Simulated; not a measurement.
# Hf2Bi4, r2SCAN: a self-consistent calculation at fixed positions

Program: an electronic-structure code (development build), plane waves with its own PAW datasets. The cell is a known structure type with other elements put in, then strained and with its atoms displaced. It was generated, and needn't be a real material.

## Input

Lengths are in Å, energies in eV and positions fractional. Keys for the starting density, mixing and convergence are left out.

```yaml
crystal:
  lattice:
    - [0.002577, 4.415726, 4.406654]
    - [4.402562, -0.001726, 4.410957]
    - [4.40169, 4.419156, -0.000854]
  atoms:
    - { symbol: Hf, position: [0.987924, 0.043499, 0.999019] }
    - { symbol: Hf, position: [0.201567, 0.308272, 0.260355] }
    - { symbol: Bi, position: [0.730699, 0.567913, 0.642288] }
    - { symbol: Bi, position: [0.114083, 0.683467, 0.578555] }
    - { symbol: Bi, position: [0.55718, 0.587917, 0.214718] }
    - { symbol: Bi, position: [0.625494, 0.069085, 0.699205] }
kpoints:
  mp_grid: { grid: [4, 4, 4], shift: [0.0, 0.5, 0.5] }
magnetization:
  spin_polarized: false
scf:
  occupations: { method: cold, width: 0.1089 }
  lower_state_search: "off"
hamiltonian:
  pseudopotentials: { kind: paw }
  xc: r2scan
basis:
  ecutwfc: 500
```

## Result

- Free energy: -81103.4015 eV per cell, -13517.2336 eV per atom (its zero depends on the PAW datasets)
- Energy extrapolated to zero smearing: -81103.4060 eV per cell
- Valence electrons: 112
- k-points at the start of the run: 32
- Spin: not polarised

Electrons near each atom are the smooth valence density's integral over a sphere (radii in Å: Hf 1.40, Bi 1.40). The spheres may overlap, only waves up to 11 Å⁻¹ are summed, and the values aren't ionic charges.

| Atom | Electrons |
|---|---|
| Hf 1 | 23.62 |
| Hf 2 | 23.63 |
| Bi 3 | 13.07 |
| Bi 4 | 13.18 |
| Bi 5 | 13.04 |
| Bi 6 | 12.94 |

Long-wave Fourier components of the smooth valence density, as its integral over the cell times exp(-iG·r), in electrons:

| h k l | d, Å | Re | Im |
|---|---|---|---|
| 0 1 0 | 5.094 | -1.42 | -9.85 |
| 0 0 1 | 5.093 | 1.96 | -7.52 |
| 1 1 1 | 5.092 | 10.4 | -2.50 |
| 1 0 0 | 5.088 | 16.9 | -3.07 |
| 1 0 1 | 4.418 | -14.3 | 0.17 |
| 1 1 0 | 4.409 | 2.49 | -1.24 |
| 0 1 1 | 4.401 | 7.80 | 3.01 |
| 0 1 -1 | 3.123 | 36.3 | -23.5 |
| 2 1 1 | 3.119 | 38.1 | 11.0 |
| 1 1 2 | 3.119 | 35.0 | -1.09 |
| 1 -1 0 | 3.117 | 27.6 | 11.0 |
| 1 2 1 | 3.116 | 30.5 | -18.2 |
| 1 0 -1 | 3.114 | 35.8 | 1.93 |
| 1 0 2 | 2.664 | 32.5 | 9.18 |

This state isn't known to be the ground state.
